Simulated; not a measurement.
# AgV, PBE: a self-consistent calculation at fixed positions

Program: an electronic-structure code (development build), plane waves with its own PAW datasets. The system is an isolated atom, molecule or cluster in a periodic box.

## Input

Lengths are in Å, energies in eV and positions fractional. Keys for the starting density, mixing and convergence are left out.

```yaml
crystal:
  lattice:
    - [10.48047, 0.0, 0.0]
    - [0.0, 9.298899, 0.0]
    - [0.0, 0.0, 9.96474]
  atoms:
    - { symbol: Ag, position: [0.620115666, 0.561699279, 0.395026412], spin: 1.0 }
    - { symbol: V, position: [0.379884334, 0.438300721, 0.604973588], spin: 3.0 }
kpoints:
  mp_grid: { grid: [1, 1, 1], shift: [0.0, 0.0, 0.0] }
magnetization:
  spin_polarized: true
scf:
  occupations: { method: fermi_dirac, width: 0.0106 }
hamiltonian:
  pseudopotentials: { kind: paw }
  xc: pbe
basis:
  ecutwfc: 420
```

## Result

- Free energy: -10496.0386 eV per cell, -5248.0193 eV per atom (its zero depends on the PAW datasets)
- Energy extrapolated to zero smearing: -10496.0385 eV per cell
- Valence electrons: 32
- k-points at the start of the run: 1
- Spin: collinear
- Total spin moment of the cell: about 4.0 μB

Electrons near each atom are the smooth valence density's integral over a sphere (radii in Å: Ag 1.40, V 1.40). The spheres may overlap, only waves up to 11 Å⁻¹ are summed, and the values aren't ionic charges. The spin moments are the program's own, from other spheres that don't overlap.

| Atom | Electrons | Spin moment, μB |
|---|---|---|
| Ag 1 | 17.83 | -0.15 |
| V 2 | 11.56 | 3.66 |

Long-wave Fourier components of the smooth valence density, as its integral over the cell times exp(-iG·r), in electrons:

| h k l | d, Å | Re | Im |
|---|---|---|---|
| 1 0 0 | 10.480 | -22.4 | 4.22 |
| 0 0 1 | 9.965 | -24.2 | -3.76 |
| 0 1 0 | 9.299 | -28.1 | 2.31 |
| 1 0 1 | 7.222 | 29.2 | -0.56 |
| 1 0 -1 | 7.222 | 4.77 | -5.91 |
| 1 1 0 | 6.956 | 12.2 | -5.40 |
| 1 -1 0 | 6.956 | 27.2 | -2.13 |
| 0 1 1 | 6.798 | 27.9 | 1.59 |
| 0 1 -1 | 6.798 | 14.6 | -5.11 |
| 1 1 1 | 5.704 | -24.8 | 2.65 |
| 1 1 -1 | 5.704 | 6.18 | 5.63 |
| 1 -1 1 | 5.704 | -26.8 | -1.64 |
| 1 -1 -1 | 5.704 | -14.6 | 4.92 |
| 2 0 0 | 5.240 | 1.84 | -5.59 |

This state isn't known to be the ground state.
